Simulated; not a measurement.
# Rh2Ga2, PBE: a self-consistent calculation at fixed positions

Program: an electronic-structure code (development build), plane waves with its own PAW datasets. The cell is a crystal's, with a point defect. It was generated, and needn't be a real material.

## Input

Lengths are in Å, energies in eV and positions fractional. Keys for the starting density, mixing and convergence are left out.

```yaml
crystal:
  lattice:
    - [6.240821, -0.015643, 0.017664]
    - [-0.007821, 3.08756, -0.002804]
    - [0.008832, -0.002804, 3.098638]
  atoms:
    - { symbol: Rh, position: [0.997621, 0.980572, 0.974544] }
    - { symbol: Ga, position: [0.492601, 0.007759, 0.949654] }
    - { symbol: Rh, position: [0.238768, 0.54284, 0.517025] }
    - { symbol: Ga, position: [0.764883, 0.535404, 0.530458] }
kpoints:
  mp_grid: { grid: [3, 6, 6], shift: [0.5, 0.0, 0.0] }
magnetization:
  spin_polarized: false
scf:
  occupations: { method: gaussian, width: 0.2554 }
  lower_state_search: "off"
hamiltonian:
  pseudopotentials: { kind: paw }
  xc: pbe
basis:
  ecutwfc: 420
```

## Result

- Free energy: -20372.1881 eV per cell, -5093.0470 eV per atom (its zero depends on the PAW datasets)
- Energy extrapolated to zero smearing: -20372.1118 eV per cell
- Valence electrons: 60
- k-points at the start of the run: 56
- Spin: not polarised

Electrons near each atom are the smooth valence density's integral over a sphere (radii in Å: Rh 1.40, Ga 1.40). The spheres may overlap, only waves up to 11 Å⁻¹ are summed, and the values aren't ionic charges.

| Atom | Electrons |
|---|---|
| Rh 1 | 16.42 |
| Ga 2 | 12.17 |
| Rh 3 | 16.33 |
| Ga 4 | 12.28 |

Long-wave Fourier components of the smooth valence density, as the integral over the cell of the density times exp(-iG·r), in electrons:

| h k l | d, Å | Re | Im |
|---|---|---|---|
| 1 0 0 | 6.241 | 5.60 | -3.76 |
| 2 0 0 | 3.120 | 0.22 | 1.44 |
| 0 0 1 | 3.099 | -0.37 | 7.61 |
| 0 1 0 | 3.087 | 0.53 | 5.89 |
| 1 0 1 | 2.782 | -0.32 | 0.35 |
| 1 -1 0 | 2.773 | -0.90 | -1.07 |
| 1 0 -1 | 2.769 | 0.63 | 2.09 |
| 1 1 0 | 2.762 | 0.50 | 2.93 |
| 2 0 1 | 2.205 | 28.9 | 1.92 |
| 2 -1 0 | 2.200 | 29.4 | 3.67 |
| 2 0 -1 | 2.192 | 29.6 | -0.72 |
| 2 1 0 | 2.189 | 29.1 | -2.43 |
| 0 1 -1 | 2.189 | 29.4 | -4.39 |
| 0 1 1 | 2.185 | 28.2 | -1.69 |

This state isn't known to be the ground state.
